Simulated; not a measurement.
# As4Cu8, a composed functional: a self-consistent calculation at fixed positions

Program: an electronic-structure code (development build), plane waves with its own PAW datasets. The cell is a slab in vacuum. It was generated, and needn't be a real material.

## Input

Lengths are in Å, energies in eV and positions fractional. Keys for the starting density, mixing and convergence are left out.

```yaml
crystal:
  lattice:
    - [3.792073, 0.0, 0.0]
    - [0.00767, 6.028487, 0.0]
    - [0.0, 0.0, 22.5878887]
  atoms:
    - { symbol: As, position: [0.558365, 0.718012, 0.45884154] }
    - { symbol: As, position: [0.547216, 0.696955, 0.62343557] }
    - { symbol: As, position: [0.979546, 0.300432, 0.37630786] }
    - { symbol: As, position: [0.027962, 0.318828, 0.54730631] }
    - { symbol: Cu, position: [0.994283, 0.006607, 0.46415302] }
    - { symbol: Cu, position: [0.084856, 0.976683, 0.62369214] }
    - { symbol: Cu, position: [0.527895, 0.011007, 0.38008372] }
    - { symbol: Cu, position: [0.579082, 0.013856, 0.54611381] }
    - { symbol: Cu, position: [0.517334, 0.289392, 0.45482365] }
    - { symbol: Cu, position: [0.547526, 0.304392, 0.62226605] }
    - { symbol: Cu, position: [0.021246, 0.68499, 0.37821647] }
    - { symbol: Cu, position: [0.024408, 0.68908, 0.54734231] }
kpoints:
  mp_grid: { grid: [5, 3, 1], shift: [0.0, 0.5, 0.0] }
magnetization:
  spin_polarized: false
scf:
  occupations: { method: fermi_dirac }
  lower_state_search: "off"
hamiltonian:
  pseudopotentials: { kind: paw }
  xc: { exchange: { rpbe: 0.51, slater: 0.49 }, correlation: lyp }
efield:
  axis: 3
  dipole_correction: true
basis:
  ecutwfc: 420
```

## Result

- Free energy: -71826.2269 eV per cell, -5985.5189 eV per atom (its zero depends on the PAW datasets)
- Energy extrapolated to zero smearing: -71826.1086 eV per cell
- Valence electrons: 212
- k-points at the start of the run: 8
- Spin: not polarised

Electrons near each atom are the smooth valence density's integral over a sphere (radii in Å: As 1.40, Cu 1.40). The spheres may overlap, only waves up to 11 Å⁻¹ are summed, and the values aren't ionic charges.

| Atom | Electrons |
|---|---|
| As 1 | 14.09 |
| As 2 | 14.09 |
| As 3 | 14.06 |
| As 4 | 14.20 |
| Cu 5 | 18.77 |
| Cu 6 | 18.55 |
| Cu 7 | 18.54 |
| Cu 8 | 18.78 |
| Cu 9 | 18.65 |
| Cu 10 | 18.52 |
| Cu 11 | 18.42 |
| Cu 12 | 18.82 |

Long-wave Fourier components of the smooth valence density, as its integral over the cell times exp(-iG·r), in electrons:

| h k l | d, Å | Re | Im |
|---|---|---|---|
| 0 0 1 | 22.588 | -177 | 2.32 |
| 0 0 2 | 11.294 | 91.3 | -3.49 |
| 0 0 3 | 7.529 | -0.52 | 3.14 |
| 0 1 0 | 6.029 | 29.5 | -1.19 |
| 0 1 1 | 5.825 | -25.5 | 1.47 |
| 0 1 -1 | 5.825 | -25.3 | 1.05 |
| 0 0 4 | 5.647 | -52.5 | -1.81 |
| 0 1 2 | 5.318 | 15.9 | -0.96 |
| 0 1 -2 | 5.318 | 14.2 | -1.81 |
| 0 1 3 | 4.706 | -6.67 | -0.72 |
| 0 1 -3 | 4.706 | -0.92 | 3.37 |
| 0 0 5 | 4.518 | 52.2 | 0.40 |
| 0 1 4 | 4.121 | 3.15 | 3.03 |
| 0 1 -4 | 4.121 | -9.44 | -4.81 |

This state isn't known to be the ground state.
